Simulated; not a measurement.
# Br2CaH4, r2SCAN: a self-consistent calculation at fixed positions

Program: an electronic-structure code (development build), plane waves with its own PAW datasets. The cell is a known structure type with other elements put in, then strained and with its atoms displaced. It was generated, and needn't be a real material.

## Input

Lengths are in Å, energies in eV and positions fractional. Keys for the starting density, mixing and convergence are left out.

```yaml
crystal:
  lattice:
    - [0.080962, 4.150455, 0.016952]
    - [4.233965, 0.080962, 0.08294]
    - [2.020706, 2.087757, -6.961063]
  atoms:
    - { symbol: Br, position: [0.335506, 0.367966, 0.31404] }
    - { symbol: Br, position: [0.635801, 0.661871, 0.712333] }
    - { symbol: Ca, position: [0.038001, 0.013697, 0.98114] }
    - { symbol: H, position: [0.157377, 0.130995, 0.692271] }
    - { symbol: H, position: [0.800763, 0.831475, 0.327473] }
    - { symbol: H, position: [0.974882, 0.497181, 0.020892] }
    - { symbol: H, position: [0.508245, 0.983354, 0.022481] }
kpoints:
  mp_grid: { grid: [5, 5, 3], shift: [0.5, 0.0, 0.0] }
magnetization:
  spin_polarized: false
scf:
  occupations: { method: fermi_dirac }
  lower_state_search: "off"
hamiltonian:
  pseudopotentials: { kind: paw }
  xc: r2scan
basis:
  ecutwfc: 500
```

## Result

- Free energy: -7466.9812 eV per cell, -1066.7116 eV per atom (its zero depends on the PAW datasets)
- Energy extrapolated to zero smearing: -7466.9051 eV per cell
- Valence electrons: 28
- k-points at the start of the run: 38
- Spin: not polarised

Electrons near each atom are the smooth valence density's integral over a sphere (radii in Å: Br 1.40, Ca 1.40, H 0.66). The spheres may overlap, only waves up to 11 Å⁻¹ are summed, and the values aren't ionic charges.

| Atom | Electrons |
|---|---|
| Br 1 | 5.78 |
| Br 2 | 5.84 |
| Ca 3 | 8.51 |
| H 4 | 0.50 |
| H 5 | 0.42 |
| H 6 | 0.59 |
| H 7 | 0.61 |

Long-wave Fourier components of the smooth valence density, as its integral over the cell times exp(-iG·r), in electrons:

| h k l | d, Å | Re | Im |
|---|---|---|---|
| 0 0 1 | 7.007 | 5.96 | 1.15 |
| 0 1 0 | 4.093 | 2.58 | 0.05 |
| 0 1 1 | 4.006 | 2.82 | 1.22 |
| 1 0 0 | 3.985 | 2.29 | -1.83 |
| 1 0 1 | 3.970 | 2.77 | -0.56 |
| 0 0 2 | 3.503 | 1.10 | 2.08 |
| 0 1 -1 | 3.198 | 10.5 | -1.44 |
| 1 0 -1 | 3.112 | 9.73 | -1.14 |
| 1 0 2 | 3.091 | 10.2 | -0.24 |
| 0 1 2 | 3.076 | 9.87 | -0.52 |
| 1 1 1 | 3.020 | 10.8 | -1.37 |
| 1 -1 0 | 2.906 | 10.2 | 0.14 |
| 1 1 0 | 2.807 | 1.77 | -2.03 |
| 1 1 2 | 2.741 | 1.98 | 0.06 |

This state isn't known to be the ground state.
